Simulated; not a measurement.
# Sm6Ge10, PBE: a self-consistent calculation at fixed positions

Program: an electronic-structure code (development build), plane waves with its own PAW datasets. The cell is strained, with displaced atoms. It was generated, and needn't be a real material.

## Input

Lengths are in Å, energies in eV and positions fractional. Keys for the starting density, mixing and convergence are left out.

```yaml
crystal:
  lattice:
    - [-6.020068, 0.002606, 0.000232]
    - [3.009758, 0.004525, 7.162839]
    - [3.006126, 9.046521, 0.007225]
  atoms:
    - { symbol: Sm, position: [0.005789, 0.990834, 0.995248] }
    - { symbol: Sm, position: [0.233469, 0.524791, 0.516041] }
    - { symbol: Sm, position: [0.585744, 0.50313, 0.169241] }
    - { symbol: Sm, position: [0.919425, 0.47237, 0.827501] }
    - { symbol: Sm, position: [0.337619, 0.011327, 0.663457] }
    - { symbol: Sm, position: [0.680683, 0.039755, 0.337853] }
    - { symbol: Ge, position: [0.446267, 0.87579, 0.008774] }
    - { symbol: Ge, position: [0.697964, 0.396674, 0.498101] }
    - { symbol: Ge, position: [0.964459, 0.323753, 0.119587] }
    - { symbol: Ge, position: [0.355352, 0.289721, 0.849382] }
    - { symbol: Ge, position: [0.787837, 0.835695, 0.648981] }
    - { symbol: Ge, position: [0.078812, 0.841892, 0.370735] }
    - { symbol: Ge, position: [0.146795, 0.642017, 0.165046] }
    - { symbol: Ge, position: [0.494164, 0.723518, 0.794081] }
    - { symbol: Ge, position: [0.901963, 0.16789, 0.664503] }
    - { symbol: Ge, position: [0.225907, 0.145841, 0.324156] }
kpoints:
  mp_grid: { grid: [4, 3, 2], shift: [0.5, 0.5, 0.5] }
magnetization:
  spin_polarized: false
scf:
  occupations: { method: fermi_dirac }
  lower_state_search: "off"
hamiltonian:
  pseudopotentials: { kind: paw }
  xc: pbe
basis:
  ecutwfc: 420
```

## Result

- Free energy: -92398.9205 eV per cell, -5774.9325 eV per atom (its zero depends on the PAW datasets)
- Energy extrapolated to zero smearing: -92396.5247 eV per cell
- Valence electrons: 236
- k-points at the start of the run: 12
- Spin: not polarised

Electrons near each atom are the smooth valence density's integral over a sphere (radii in Å: Sm 1.40, Ge 1.40). The spheres may overlap, only waves up to 11 Å⁻¹ are summed, and the values aren't ionic charges.

| Atom | Electrons |
|---|---|
| Sm 1 | 13.71 |
| Sm 2 | 13.68 |
| Sm 3 | 13.64 |
| Sm 4 | 13.68 |
| Sm 5 | 13.76 |
| Sm 6 | 13.69 |
| Ge 7 | 12.86 |
| Ge 8 | 12.87 |
| Ge 9 | 13.02 |
| Ge 10 | 12.88 |
| Ge 11 | 13.03 |
| Ge 12 | 13.08 |
| Ge 13 | 13.00 |
| Ge 14 | 13.07 |
| Ge 15 | 13.13 |
| Ge 16 | 13.12 |

Long-wave Fourier components of the smooth valence density, as its integral over the cell times exp(-iG·r), in electrons:

| h k l | d, Å | Re | Im |
|---|---|---|---|
| 0 0 1 | 9.048 | -3.18 | 4.94 |
| 0 1 0 | 7.163 | 7.54 | -3.22 |
| 0 1 1 | 5.620 | -7.85 | 9.61 |
| 0 1 -1 | 5.612 | -5.09 | 1.82 |
| 1 0 0 | 5.308 | 11.8 | -8.28 |
| 1 -1 0 | 5.306 | -5.48 | 7.51 |
| 1 -1 -1 | 5.306 | 12.3 | 2.58 |
| 1 0 -1 | 5.304 | 7.95 | 3.64 |
| 0 0 2 | 4.524 | -12.0 | -7.89 |
| 1 0 1 | 4.087 | -9.81 | -19.6 |
| 1 -1 1 | 4.085 | -14.8 | 16.5 |
| 1 -1 -2 | 4.084 | -28.1 | -11.7 |
| 1 0 -2 | 4.081 | -8.93 | 7.97 |
| 0 1 2 | 3.828 | 3.30 | 12.0 |

This state isn't known to be the ground state.
